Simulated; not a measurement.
# BaAs, a composed functional: a self-consistent calculation at fixed positions

Program: an electronic-structure code (development build), plane waves with its own PAW datasets. The cell is a known structure type with other elements put in, at an estimated volume. It was generated, and needn't be a real material.

## Input

Lengths are in Å, energies in eV and positions fractional. Keys for the starting density, mixing and convergence are left out.

```yaml
crystal:
  lattice:
    - [0.0, 3.119026, 3.119026]
    - [3.119026, 0.0, 3.119026]
    - [3.119026, 3.119026, 0.0]
  atoms:
    - { symbol: Ba, position: [0.0, 0.0, 0.0] }
    - { symbol: As, position: [0.5, 0.5, 0.5] }
kpoints:
  mp_grid: { grid: [3, 3, 3], shift: [0, 0, 0] }
magnetization:
  spin_polarized: false
scf:
  occupations: { method: fermi_dirac, width: 0.1253 }
hamiltonian:
  pseudopotentials: { kind: paw }
  xc: { preset: r2scan0, exx: 0.162 }
basis:
  ecutwfc: 500
```

## Result

The hybrid ran on the mesh above. Its free energy and density were then corrected to a 5×5×5 mesh, by adding the change that an r2SCAN run showed between the two meshes.

- Free energy: -10829.9670 eV per cell, -5414.9835 eV per atom (its zero depends on the PAW datasets)
- Valence electrons: 25
- k-points at the start of the run: 4
- Spin: not polarised

Electrons near each atom are the smooth valence density's integral over a sphere (radii in Å: Ba 1.40, As 1.40). The spheres may overlap, only waves up to 11 Å⁻¹ are summed, and the values aren't ionic charges.

| Atom | Electrons |
|---|---|
| Ba 1 | 7.47 |
| As 2 | 14.09 |

Long-wave Fourier components of the smooth valence density, as its integral over the cell times exp(-iG·r), in electrons:

| h k l | d, Å | Re | Im |
|---|---|---|---|
| 0 1 0 | 3.602 | -6.70 | 0.00 |
| 1 0 0 | 3.602 | -6.70 | 0.00 |
| 0 0 1 | 3.602 | -6.70 | 0.00 |
| 1 1 1 | 3.602 | -6.70 | 0.00 |
| 0 1 1 | 3.119 | 14.1 | 0.00 |
| 1 0 1 | 3.119 | 14.1 | 0.00 |
| 1 1 0 | 3.119 | 14.1 | 0.00 |
| 0 1 -1 | 2.205 | 9.31 | 0.00 |
| 1 0 -1 | 2.205 | 9.31 | 0.00 |
| 1 1 2 | 2.205 | 9.31 | 0.00 |
| 1 2 1 | 2.205 | 9.31 | 0.00 |
| 1 -1 0 | 2.205 | 9.31 | 0.00 |
| 2 1 1 | 2.205 | 9.31 | 0.00 |
| 0 2 1 | 1.881 | -5.99 | 0.00 |

This state isn't known to be the ground state.
